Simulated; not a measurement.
# Pt4Na2, a composed functional: a self-consistent calculation at fixed positions

Program: an electronic-structure code (development build), plane waves with its own PAW datasets. The cell is strained, with displaced atoms. It was generated, and needn't be a real material.

## Input

Lengths are in Å, energies in eV and positions fractional. Keys for the starting density, mixing and convergence are left out.

```yaml
crystal:
  lattice:
    - [0.024278, 3.708464, 3.736203]
    - [3.754519, 0.022025, 3.738457]
    - [3.803071, 3.759269, -0.026527]
  atoms:
    - { symbol: Pt, position: [0.574371, 0.428036, 0.485119] }
    - { symbol: Pt, position: [0.995154, 0.515083, 0.477638] }
    - { symbol: Pt, position: [0.506759, 0.492089, 0.000605] }
    - { symbol: Pt, position: [0.483374, 0.019379, 0.510463] }
    - { symbol: Na, position: [0.115426, 0.154464, 0.113515] }
    - { symbol: Na, position: [0.832925, 0.922947, 0.855315] }
kpoints:
  mp_grid: { grid: [4, 4, 4], shift: [0.0, 0.5, 0.0] }
magnetization:
  spin_polarized: false
scf:
  occupations: { method: fermi_dirac }
  lower_state_search: "off"
hamiltonian:
  pseudopotentials: { kind: paw }
  xc: { exchange: r2scan, correlation: pbe }
basis:
  ecutwfc: 500
```

## Result

- Free energy: -53117.8499 eV per cell, -8852.9750 eV per atom (its zero depends on the PAW datasets)
- Energy extrapolated to zero smearing: -53117.8038 eV per cell
- Valence electrons: 90
- k-points at the start of the run: 32
- Spin: not polarised

Electrons near each atom are the smooth valence density's integral over a sphere (radii in Å: Pt 1.40, Na 1.40). The spheres may overlap, only waves up to 11 Å⁻¹ are summed, and the values aren't ionic charges.

| Atom | Electrons |
|---|---|
| Pt 1 | 17.28 |
| Pt 2 | 17.17 |
| Pt 3 | 17.11 |
| Pt 4 | 17.23 |
| Na 5 | 8.43 |
| Na 6 | 8.47 |

Long-wave Fourier components of the smooth valence density, as its integral over the cell times exp(-iG·r), in electrons:

| h k l | d, Å | Re | Im |
|---|---|---|---|
| 0 0 1 | 4.375 | -17.4 | -1.38 |
| 1 1 1 | 4.334 | 16.5 | -1.34 |
| 0 1 0 | 4.300 | -15.6 | -9.90 |
| 1 0 0 | 4.296 | -16.8 | 7.40 |
| 0 1 1 | 3.766 | -1.19 | 9.07 |
| 1 1 0 | 3.751 | -0.59 | 1.01 |
| 1 0 1 | 3.722 | -2.49 | -6.28 |
| 1 1 2 | 2.674 | -12.1 | -0.44 |
| 1 0 -1 | 2.666 | 10.9 | -1.26 |
| 0 1 -1 | 2.652 | 10.8 | -3.02 |
| 1 2 1 | 2.649 | -13.6 | 5.38 |
| 2 1 1 | 2.632 | -12.7 | -4.61 |
| 1 -1 0 | 2.622 | 7.77 | -6.79 |
| 0 1 2 | 2.286 | -22.6 | -8.10 |

This state isn't known to be the ground state.
